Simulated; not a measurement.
# Tl2Os2Se4, PBEsol: a self-consistent calculation at fixed positions

Program: an electronic-structure code (development build), plane waves with its own PAW datasets. The cell is a known structure type with other elements put in, at an estimated volume. It was generated, and needn't be a real material.

## Input

Lengths are in Å, energies in eV and positions fractional. Keys for the starting density, mixing and convergence are left out.

```yaml
crystal:
  lattice:
    - [0.0, 5.61628318, 0.0]
    - [6.165243, -2.80814159, 0.0]
    - [2.89608065, 2.80814159, -6.43954376]
  atoms:
    - { symbol: Tl, position: [0.034, 0.709, 0.641] }
    - { symbol: Tl, position: [0.966, 0.291, 0.359] }
    - { symbol: Os, position: [0.254, 0.0, 0.0], spin: 2, spin_axis: [-0.2151, 0.18863, -0.9582] }
    - { symbol: Os, position: [0.746, 0.0, 0.0], spin: 2, spin_axis: [0.30209, -0.1392, 0.94306] }
    - { symbol: Se, position: [0.259, 0.219, 0.701] }
    - { symbol: Se, position: [0.741, 0.781, 0.299] }
    - { symbol: Se, position: [0.416, 0.74, 0.908] }
    - { symbol: Se, position: [0.584, 0.26, 0.092] }
kpoints:
  mp_grid: { grid: [4, 3, 3], shift: [0.5, 0.5, 0.0] }
magnetization:
  noncollinear: true
  spin_orbit: false
scf:
  occupations: { method: fermi_dirac }
hamiltonian:
  pseudopotentials: { kind: paw }
  xc: pbesol
basis:
  ecutwfc: 420
```

## Result

- Free energy: -66789.9276 eV per cell, -8348.7410 eV per atom (its zero depends on the PAW datasets)
- Energy extrapolated to zero smearing: -66789.8496 eV per cell
- Valence electrons: 122
- k-points at the start of the run: 18
- Spin: spinor wavefunctions, with every site's spin moment under 0.01 μB

Electrons near each atom are the smooth valence density's integral over a sphere (radii in Å: Tl 1.40, Os 1.40, Se 1.40). The spheres may overlap, only waves up to 11 Å⁻¹ are summed, and the values aren't ionic charges.

| Atom | Electrons |
|---|---|
| Tl 1 | 11.11 |
| Tl 2 | 11.11 |
| Os 3 | 14.95 |
| Os 4 | 14.95 |
| Se 5 | 15.05 |
| Se 6 | 15.05 |
| Se 7 | 15.13 |
| Se 8 | 15.13 |

Long-wave Fourier components of the smooth valence density, as its integral over the cell times exp(-iG·r), in electrons:

| h k l | d, Å | Re | Im |
|---|---|---|---|
| 0 0 1 | 6.439 | 29.5 | 0.00 |
| 0 1 0 | 5.623 | 25.2 | 0.00 |
| 0 1 1 | 5.497 | 22.2 | 0.00 |
| 1 0 1 | 5.002 | 4.51 | 0.00 |
| 1 -1 0 | 5.002 | 4.51 | 0.00 |
| 1 0 0 | 4.415 | -6.47 | 0.00 |
| 1 -1 1 | 4.415 | -6.47 | 0.00 |
| 1 0 2 | 3.607 | -17.2 | 0.00 |
| 1 -1 -1 | 3.607 | -17.2 | 0.00 |
| 0 1 -1 | 3.571 | 23.7 | 0.00 |
| 0 1 2 | 3.476 | -2.78 | 0.00 |
| 1 1 1 | 3.299 | 19.2 | 0.00 |
| 1 -2 0 | 3.299 | 19.2 | 0.00 |
| 0 0 2 | 3.220 | 6.99 | 0.00 |

This state isn't known to be the ground state.
